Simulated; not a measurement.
# Li4Sn2CuHg, r2SCAN: a self-consistent calculation at fixed positions

Program: an electronic-structure code (development build), plane waves with its own PAW datasets. The cell is a crystal's, with a point defect. It was generated, and needn't be a real material.

## Input

Lengths are in Å, energies in eV and positions fractional. Keys for the starting density, mixing and convergence are left out.

```yaml
crystal:
  lattice:
    - [-3.168902, 0.102611, 3.238392]
    - [3.180358, -0.109601, 3.249848]
    - [-0.212212, 6.689488, -0.00699]
  atoms:
    - { symbol: Li, position: [0.998445, 0.000507, 0.489931] }
    - { symbol: Li, position: [0.459241, 0.463968, 0.944603] }
    - { symbol: Sn, position: [0.000236, 0.038838, 0.032307] }
    - { symbol: Sn, position: [0.527949, 0.508973, 0.495371] }
    - { symbol: Cu, position: [0.956721, 0.471523, 0.730285] }
    - { symbol: Hg, position: [0.467283, 0.9733, 0.228316] }
    - { symbol: Li, position: [0.000343, 0.469665, 0.251987] }
    - { symbol: Li, position: [0.492824, 0.976906, 0.750685] }
kpoints:
  mp_grid: { grid: [4, 4, 3], shift: [0.0, 0.0, 0.0] }
magnetization:
  spin_polarized: false
scf:
  occupations: { method: gaussian, width: 0.0165 }
  lower_state_search: "off"
hamiltonian:
  pseudopotentials: { kind: paw }
  xc: r2scan
basis:
  ecutwfc: 500
```

## Result

- Free energy: -33358.2804 eV per cell, -4169.7851 eV per atom (its zero depends on the PAW datasets)
- Energy extrapolated to zero smearing: -33358.2804 eV per cell
- Valence electrons: 79
- k-points at the start of the run: 26
- Spin: not polarised

Electrons near each atom are the smooth valence density's integral over a sphere (radii in Å: Li 1.40, Sn 1.40, Cu 1.40, Hg 1.40). The spheres may overlap, only waves up to 11 Å⁻¹ are summed, and the values aren't ionic charges.

| Atom | Electrons |
|---|---|
| Li 1 | 2.68 |
| Li 2 | 2.69 |
| Sn 3 | 12.44 |
| Sn 4 | 12.38 |
| Cu 5 | 18.37 |
| Hg 6 | 18.83 |
| Li 7 | 2.90 |
| Li 8 | 2.70 |

Long-wave Fourier components of the smooth valence density, as its integral over the cell times exp(-iG·r), in electrons:

| h k l | d, Å | Re | Im |
|---|---|---|---|
| 0 0 1 | 6.679 | -0.20 | -2.16 |
| 0 1 0 | 4.542 | -0.96 | -2.93 |
| 1 0 0 | 4.526 | 0.73 | 2.43 |
| 0 1 -1 | 3.843 | 14.9 | 25.9 |
| 1 0 1 | 3.828 | 4.45 | 19.8 |
| 0 1 1 | 3.675 | 22.8 | -30.5 |
| 1 0 -1 | 3.671 | 17.9 | -25.7 |
| 0 0 2 | 3.339 | -11.3 | -8.82 |
| 1 1 0 | 3.244 | -9.14 | -15.5 |
| 1 -1 0 | 3.170 | -11.1 | -0.19 |
| 1 -1 1 | 2.939 | 1.08 | -0.43 |
| 1 1 -1 | 2.920 | -1.50 | 3.80 |
| 1 1 1 | 2.916 | 0.67 | -2.03 |
| 1 -1 -1 | 2.794 | -1.61 | 6.39 |

This state isn't known to be the ground state.
